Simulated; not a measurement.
# IMnF4, a composed functional: a self-consistent calculation at fixed positions

Program: an electronic-structure code (development build), plane waves with its own PAW datasets. The cell is a known structure type with other elements put in, at an estimated volume. It was generated, and needn't be a real material.

## Input

Lengths are in Å, energies in eV and positions fractional. Keys for the starting density, mixing and convergence are left out.

```yaml
crystal:
  lattice:
    - [3.743309, 0.0, 0.0]
    - [0.0, 3.743309, 0.0]
    - [0.0, 0.0, 6.590129]
  atoms:
    - { symbol: I, position: [0.0, 0.0, 0.0], spin: 0.0 }
    - { symbol: Mn, position: [0.5, 0.5, 0.5], spin: 4.5 }
    - { symbol: F, position: [0.5, 0.0, 0.5], spin: 0.0 }
    - { symbol: F, position: [0.0, 0.5, 0.5], spin: 0.0 }
    - { symbol: F, position: [0.5, 0.5, 0.21], spin: 0.0 }
    - { symbol: F, position: [0.5, 0.5, 0.79], spin: 0.0 }
kpoints:
  mp_grid: { grid: [3, 3, 2], shift: [0, 0, 0] }
magnetization:
  spin_polarized: true
scf:
  occupations: { method: fermi_dirac }
hamiltonian:
  pseudopotentials: { kind: paw }
  xc:
    exchange: hjs_pbesol
    correlation: pbesol
    exx: { coeff: 0.323, omega: 0.293 }
basis:
  ecutwfc: 420
```

## Result

The hybrid ran on the mesh above. Its free energy and density were then corrected to a 5×5×3 mesh, by adding the change that a PBEsol run showed between the two meshes.

- Free energy: -14556.7669 eV per cell, -2426.1278 eV per atom (its zero depends on the PAW datasets)
- Valence electrons: 60
- k-points at the start of the run: 6
- Spin: collinear
- Total spin moment of the cell: about 2.8 μB

Electrons near each atom are the smooth valence density's integral over a sphere (radii in Å: I 1.40, Mn 1.40, F 0.96). The spheres may overlap, only waves up to 11 Å⁻¹ are summed, and the values aren't ionic charges. The spin moments are the program's own, from other spheres that don't overlap.

| Atom | Electrons | Spin moment, μB |
|---|---|---|
| I 1 | 14.71 | -0.14 |
| Mn 2 | 15.42 | 3.17 |
| F 3 | 6.80 | -0.01 |
| F 4 | 6.80 | -0.01 |
| F 5 | 6.69 | -0.05 |
| F 6 | 6.69 | -0.05 |

Long-wave Fourier components of the smooth valence density, as its integral over the cell times exp(-iG·r), in electrons:

| h k l | d, Å | Re | Im |
|---|---|---|---|
| 0 0 1 | 6.590 | -8.51 | 0.00 |
| 0 1 0 | 3.743 | -11.5 | 0.00 |
| 1 0 0 | 3.743 | -11.5 | 0.00 |
| 0 0 2 | 3.295 | 22.5 | 0.00 |
| 0 1 1 | 3.255 | 18.3 | 0.00 |
| 0 1 -1 | 3.255 | 18.3 | 0.00 |
| 1 0 1 | 3.255 | 18.3 | 0.00 |
| 1 0 -1 | 3.255 | 18.3 | 0.00 |
| 1 1 0 | 2.647 | 18.3 | 0.00 |
| 1 -1 0 | 2.647 | 18.3 | 0.00 |
| 0 1 2 | 2.473 | 7.94 | 0.00 |
| 0 1 -2 | 2.473 | 7.94 | 0.00 |
| 1 0 2 | 2.473 | 7.94 | 0.00 |
| 1 0 -2 | 2.473 | 7.94 | 0.00 |

This state isn't known to be the ground state.
